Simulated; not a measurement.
# Zn6Os2, PBE: a self-consistent calculation at fixed positions

Program: an electronic-structure code (development build), plane waves with its own PAW datasets. The cell is a known structure type with other elements put in, then strained and with its atoms displaced. It was generated, and needn't be a real material.

## Input

Lengths are in Å, energies in eV and positions fractional. Keys for the starting density, mixing and convergence are left out.

```yaml
crystal:
  lattice:
    - [4.824658, 0.069018, 0.032384]
    - [0.069018, 4.98073, 0.08258]
    - [0.032384, 0.08258, 4.852888]
  atoms:
    - { symbol: Zn, position: [0.250404, 0.980818, 0.487922] }
    - { symbol: Zn, position: [0.503748, 0.75792, 0.010811] }
    - { symbol: Zn, position: [0.750869, 0.010277, 0.511728] }
    - { symbol: Zn, position: [0.489237, 0.262353, 0.969691] }
    - { symbol: Zn, position: [0.999201, 0.502712, 0.745639] }
    - { symbol: Zn, position: [0.980252, 0.487102, 0.237502] }
    - { symbol: Os, position: [0.990344, 0.026544, 0.002246] }
    - { symbol: Os, position: [0.525144, 0.507846, 0.486221] }
kpoints:
  mp_grid: { grid: [4, 4, 4], shift: [0.0, 0.5, 0.5] }
magnetization:
  spin_polarized: false
scf:
  occupations: { method: fermi_dirac }
  lower_state_search: "off"
hamiltonian:
  pseudopotentials: { kind: paw }
  xc: pbe
basis:
  ecutwfc: 420
```

## Result

- Free energy: -42680.7029 eV per cell, -5335.0879 eV per atom (its zero depends on the PAW datasets)
- Energy extrapolated to zero smearing: -42680.6235 eV per cell
- Valence electrons: 104
- k-points at the start of the run: 32
- Spin: not polarised

Electrons near each atom are the smooth valence density's integral over a sphere (radii in Å: Zn 1.40, Os 1.40). The spheres may overlap, only waves up to 11 Å⁻¹ are summed, and the values aren't ionic charges.

| Atom | Electrons |
|---|---|
| Zn 1 | 11.45 |
| Zn 2 | 11.45 |
| Zn 3 | 11.52 |
| Zn 4 | 11.50 |
| Zn 5 | 11.48 |
| Zn 6 | 11.56 |
| Os 7 | 14.87 |
| Os 8 | 14.89 |

Long-wave Fourier components of the smooth valence density, as its integral over the cell times exp(-iG·r), in electrons:

| h k l | d, Å | Re | Im |
|---|---|---|---|
| 0 1 0 | 4.977 | -0.51 | -1.58 |
| 0 0 1 | 4.851 | 0.42 | -0.03 |
| 1 0 0 | 4.823 | 0.11 | 3.66 |
| 0 1 1 | 3.533 | 3.70 | -2.19 |
| 1 1 0 | 3.513 | 3.87 | -5.04 |
| 1 0 1 | 3.442 | 3.09 | -1.58 |
| 0 1 -1 | 3.417 | 0.24 | -3.17 |
| 1 -1 0 | 3.416 | 1.70 | 0.77 |
| 1 0 -1 | 3.399 | 2.97 | -1.06 |
| 1 1 1 | 2.890 | -7.62 | -0.43 |
| 1 -1 -1 | 2.812 | 1.21 | 3.60 |
| 1 1 -1 | 2.802 | 2.94 | 1.58 |
| 1 -1 1 | 2.775 | 2.48 | 2.38 |
| 0 2 0 | 2.489 | 28.8 | 0.60 |

This state isn't known to be the ground state.
